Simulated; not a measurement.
# H4Al4Sr2, r2SCAN: a self-consistent calculation at fixed positions

Program: an electronic-structure code (development build), plane waves with its own PAW datasets. The cell is a slab in vacuum. It was generated, and needn't be a real material.

## Input

Lengths are in Å, energies in eV and positions fractional. Keys for the starting density, mixing and convergence are left out.

```yaml
crystal:
  lattice:
    - [4.291267, 0.0, 0.0]
    - [-0.174495, -4.580513, 0.0]
    - [0.0, 0.0, 20.875276]
  atoms:
    - { symbol: H, position: [0.624591, 0.084645, 0.098027] }
    - { symbol: H, position: [0.140269, 0.021665, 0.28703] }
    - { symbol: H, position: [0.151585, 0.863557, 0.160135] }
    - { symbol: H, position: [0.649913, 0.842484, 0.353493] }
    - { symbol: Al, position: [0.622661, 0.427618, 0.095386] }
    - { symbol: Al, position: [0.154757, 0.373907, 0.286671] }
    - { symbol: Al, position: [0.111008, 0.507658, 0.159515] }
    - { symbol: Al, position: [0.678091, 0.451503, 0.348016] }
    - { symbol: Sr, position: [0.079017, 0.991794, 0.031309] }
    - { symbol: Sr, position: [0.663845, 0.963666, 0.227393] }
kpoints:
  mp_grid: { grid: [4, 4, 1], shift: [0.5, 0.0, 0.0] }
magnetization:
  spin_polarized: false
scf:
  occupations: { method: cold, width: 0.0122 }
  lower_state_search: "off"
hamiltonian:
  pseudopotentials: { kind: paw }
  xc: r2scan
basis:
  ecutwfc: 500
```

## Result

- Free energy: -9335.3460 eV per cell, -933.5346 eV per atom (its zero depends on the PAW datasets)
- Energy extrapolated to zero smearing: -9335.3460 eV per cell
- Valence electrons: 36
- k-points at the start of the run: 8
- Spin: not polarised

Electrons near each atom are the smooth valence density's integral over a sphere (radii in Å: H 0.66, Al 1.40, Sr 1.40). The spheres may overlap, only waves up to 11 Å⁻¹ are summed, and the values aren't ionic charges.

| Atom | Electrons |
|---|---|
| H 1 | 0.72 |
| H 2 | 0.71 |
| H 3 | 0.70 |
| H 4 | 0.63 |
| Al 5 | 2.31 |
| Al 6 | 2.35 |
| Al 7 | 2.29 |
| Al 8 | 1.98 |
| Sr 9 | 7.98 |
| Sr 10 | 8.06 |

Long-wave Fourier components of the smooth valence density, as its integral over the cell times exp(-iG·r), in electrons:

| h k l | d, Å | Re | Im |
|---|---|---|---|
| 0 0 1 | 20.875 | 13.1 | -24.2 |
| 0 0 2 | 10.438 | -5.04 | -7.79 |
| 0 0 3 | 6.958 | 4.66 | 0.81 |
| 0 0 4 | 5.219 | 6.99 | -5.01 |
| 0 1 0 | 4.580 | 10.4 | 0.56 |
| 0 1 1 | 4.474 | 7.17 | -5.78 |
| 0 1 -1 | 4.474 | 5.91 | 5.74 |
| 1 0 0 | 4.288 | 2.47 | 2.54 |
| 1 0 1 | 4.200 | 8.67 | -0.92 |
| 1 0 -1 | 4.200 | 0.57 | -3.44 |
| 0 1 2 | 4.194 | 0.51 | -4.42 |
| 0 1 -2 | 4.194 | -0.01 | 2.86 |
| 0 0 5 | 4.175 | 3.98 | -7.00 |
| 1 0 2 | 3.966 | 5.53 | -7.00 |

This state isn't known to be the ground state.
